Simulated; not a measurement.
# Re2Si2K2, a composed functional: a self-consistent calculation at fixed positions

Program: an electronic-structure code (development build), plane waves with its own PAW datasets. The cell is a known structure type with other elements put in, then strained and with its atoms displaced. It was generated, and needn't be a real material.

## Input

Lengths are in Å, energies in eV and positions fractional. Keys for the starting density, mixing and convergence are left out.

```yaml
crystal:
  lattice:
    - [4.421151, -0.062419, -0.009883]
    - [-0.062419, 4.380453, -0.023598]
    - [-0.017636, -0.042112, 7.960505]
  atoms:
    - { symbol: Re, position: [0.787325, 0.245696, 0.022011] }
    - { symbol: Re, position: [0.247962, 0.754943, 0.034916] }
    - { symbol: Si, position: [0.306881, 0.261077, 0.216466] }
    - { symbol: Si, position: [0.769841, 0.712866, 0.760769] }
    - { symbol: K, position: [0.297617, 0.265377, 0.614866] }
    - { symbol: K, position: [0.752265, 0.780249, 0.390703] }
kpoints:
  mp_grid: { grid: [4, 4, 3], shift: [0.5, 0.0, 0.0] }
magnetization:
  spin_polarized: false
scf:
  occupations: { method: fermi_dirac }
  lower_state_search: "off"
hamiltonian:
  pseudopotentials: { kind: paw }
  xc: { exchange: { rpw86: 0.73, b88: 0.27 }, correlation: pbesol }
basis:
  ecutwfc: 420
```

## Result

- Free energy: -26296.1482 eV per cell, -4382.6914 eV per atom (its zero depends on the PAW datasets)
- Energy extrapolated to zero smearing: -26296.0623 eV per cell
- Valence electrons: 56
- k-points at the start of the run: 24
- Spin: not polarised

Electrons near each atom are the smooth valence density's integral over a sphere (radii in Å: Re 1.40, Si 1.40, K 1.40). The spheres may overlap, only waves up to 11 Å⁻¹ are summed, and the values aren't ionic charges.

| Atom | Electrons |
|---|---|
| Re 1 | 13.18 |
| Re 2 | 13.20 |
| Si 3 | 3.36 |
| Si 4 | 2.98 |
| K 5 | 7.90 |
| K 6 | 7.92 |

Long-wave Fourier components of the smooth valence density, as its integral over the cell times exp(-iG·r), in electrons:

| h k l | d, Å | Re | Im |
|---|---|---|---|
| 0 0 1 | 7.960 | 15.6 | -4.58 |
| 1 0 0 | 4.420 | 0.37 | 0.10 |
| 0 1 0 | 4.379 | 0.56 | -0.15 |
| 0 0 2 | 3.980 | 17.4 | -7.87 |
| 1 0 -1 | 3.872 | 0.44 | -0.01 |
| 1 0 1 | 3.856 | 6.91 | -1.44 |
| 0 1 -1 | 3.854 | -4.86 | 1.03 |
| 0 1 1 | 3.819 | 5.04 | -2.02 |
| 1 -1 0 | 3.156 | -4.08 | 0.85 |
| 1 1 0 | 3.067 | 4.45 | 1.55 |
| 1 0 -2 | 2.965 | 13.3 | -0.58 |
| 0 1 -2 | 2.961 | 9.78 | -1.38 |
| 1 0 2 | 2.951 | -9.30 | 1.62 |
| 1 -1 1 | 2.938 | -21.2 | 4.57 |

This state isn't known to be the ground state.
